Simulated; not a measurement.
# SmCl2, r2SCAN: a self-consistent calculation at fixed positions

Program: an electronic-structure code (development build), plane waves with its own PAW datasets. The cell is a known structure type with other elements put in, at an estimated volume. It was generated, and needn't be a real material.

## Input

Lengths are in Å, energies in eV and positions fractional. Keys for the starting density, mixing and convergence are left out.

```yaml
crystal:
  lattice:
    - [0.0, 3.46083428, 3.46083428]
    - [3.46083428, 0.0, 3.46083428]
    - [3.46083428, 3.46083428, 0.0]
  atoms:
    - { symbol: Sm, position: [0.0, 0.0, 0.0], spin: 6.0 }
    - { symbol: Cl, position: [0.25, 0.25, 0.25] }
    - { symbol: Cl, position: [0.75, 0.75, 0.75] }
kpoints:
  mp_grid: { grid: [5, 5, 5], shift: [0.0, 0.0, 0.0] }
magnetization:
  spin_polarized: true
scf:
  occupations: { method: fermi_dirac }
hamiltonian:
  pseudopotentials: { kind: paw }
  xc: r2scan
basis:
  ecutwfc: 500
```

## Result

- Free energy: -10433.4475 eV per cell, -3477.8158 eV per atom (its zero depends on the PAW datasets)
- Energy extrapolated to zero smearing: -10433.4402 eV per cell
- Valence electrons: 30
- k-points at the start of the run: 10
- Spin: collinear
- Total spin moment of the cell: about 6.0 μB

Electrons near each atom are the smooth valence density's integral over a sphere (radii in Å: Sm 1.40, Cl 1.28). The spheres may overlap, only waves up to 11 Å⁻¹ are summed, and the values aren't ionic charges. The spin moments are the program's own, from other spheres that don't overlap.

| Atom | Electrons | Spin moment, μB |
|---|---|---|
| Sm 1 | 13.73 | 5.88 |
| Cl 2 | 6.28 | -0.02 |
| Cl 3 | 6.28 | -0.02 |

Long-wave Fourier components of the smooth valence density, as the integral over the cell of the density times exp(-iG·r), in electrons:

| h k l | d, Å | Re | Im |
|---|---|---|---|
| 0 0 1 | 3.996 | 11.0 | 0.00 |
| 0 1 0 | 3.996 | 11.0 | 0.00 |
| 1 0 0 | 3.996 | 11.0 | 0.00 |
| 1 1 1 | 3.996 | 11.0 | 0.00 |
| 0 1 1 | 3.461 | 1.48 | 0.00 |
| 1 0 1 | 3.461 | 1.48 | 0.00 |
| 1 1 0 | 3.461 | 1.48 | 0.00 |
| 0 1 -1 | 2.447 | 12.1 | 0.00 |
| 1 0 -1 | 2.447 | 12.1 | 0.00 |
| 1 1 2 | 2.447 | 12.1 | 0.00 |
| 1 2 1 | 2.447 | 12.1 | 0.00 |
| 1 -1 0 | 2.447 | 12.1 | 0.00 |
| 2 1 1 | 2.447 | 12.1 | 0.00 |
| 0 1 2 | 2.087 | 5.71 | 0.00 |

This state isn't known to be the ground state. An open f shell has many self-consistent states, and a run often ends in a higher one.
